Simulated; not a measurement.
# Ga4Li3Ru2Ni2Sn, r2SCAN: a self-consistent calculation at fixed positions

Program: an electronic-structure code (development build), plane waves with its own PAW datasets. The cell is a stack of two films. It was generated, and needn't be a real material.

## Input

Lengths are in Å, energies in eV and positions fractional. Keys for the starting density, mixing and convergence are left out.

```yaml
crystal:
  lattice:
    - [4.2084, -0.001098, 4.0e-05]
    - [2.103249, 3.645893, 0.000351]
    - [0.000103, 0.000994, 10.928298]
  atoms:
    - { symbol: Ga, position: [0.284627, 0.692908, 0.126] }
    - { symbol: Ga, position: [0.603537, 0.059348, 0.449768] }
    - { symbol: Ga, position: [0.940728, 0.396693, 0.287903] }
    - { symbol: Ga, position: [0.259129, 0.722803, 0.609892] }
    - { symbol: Li, position: [0.619798, 0.062164, 0.196323] }
    - { symbol: Li, position: [0.946903, 0.384971, 0.52447] }
    - { symbol: Ru, position: [0.95859, 0.374637, 0.035527] }
    - { symbol: Ru, position: [0.270815, 0.717859, 0.360385] }
    - { symbol: Ni, position: [0.649752, 0.945702, 0.693668] }
    - { symbol: Ni, position: [0.336293, 0.602764, 0.849509] }
    - { symbol: Li, position: [0.967177, 0.315608, 0.771605] }
    - { symbol: Sn, position: [0.659153, 0.952406, 0.931256] }
kpoints:
  mp_grid: { grid: [5, 5, 2], shift: [0.0, 0.0, 0.5] }
magnetization:
  spin_polarized: false
scf:
  occupations: { method: fermi_dirac }
  lower_state_search: "off"
hamiltonian:
  pseudopotentials: { kind: paw }
  xc: r2scan
basis:
  ecutwfc: 500
```

## Result

- Free energy: -45289.7274 eV per cell, -3774.1440 eV per atom (its zero depends on the PAW datasets)
- Energy extrapolated to zero smearing: -45289.6502 eV per cell
- Valence electrons: 143
- k-points at the start of the run: 25
- Spin: not polarised

Electrons near each atom are the smooth valence density's integral over a sphere (radii in Å: Ga 1.40, Li 1.40, Ru 1.40, Ni 1.38, Sn 1.40). The spheres may overlap, only waves up to 11 Å⁻¹ are summed, and the values aren't ionic charges.

| Atom | Electrons |
|---|---|
| Ga 1 | 12.24 |
| Ga 2 | 12.16 |
| Ga 3 | 12.27 |
| Ga 4 | 12.12 |
| Li 5 | 3.16 |
| Li 6 | 3.19 |
| Ru 7 | 15.34 |
| Ru 8 | 15.44 |
| Ni 9 | 17.62 |
| Ni 10 | 17.59 |
| Li 11 | 3.09 |
| Sn 12 | 12.66 |

Long-wave Fourier components of the smooth valence density, as its integral over the cell times exp(-iG·r), in electrons:

| h k l | d, Å | Re | Im |
|---|---|---|---|
| 0 0 1 | 10.928 | 4.20 | 4.64 |
| 0 0 2 | 5.464 | -1.25 | 8.92 |
| 0 1 0 | 3.646 | -3.52 | 25.2 |
| 1 0 0 | 3.646 | -10.9 | -8.54 |
| 1 1 0 | 3.644 | 6.96 | 11.6 |
| 0 0 3 | 3.643 | 14.0 | -4.88 |
| 0 1 1 | 3.459 | -27.1 | 9.84 |
| 0 1 -1 | 3.459 | -4.29 | -17.7 |
| 1 0 -1 | 3.459 | 13.7 | 18.6 |
| 1 0 1 | 3.458 | 1.04 | -19.5 |
| 1 1 1 | 3.457 | -17.9 | -12.2 |
| 1 1 -1 | 3.457 | 16.7 | -3.44 |
| 0 1 2 | 3.033 | 6.40 | -13.9 |
| 1 0 -2 | 3.033 | -0.25 | 10.2 |

This state isn't known to be the ground state.
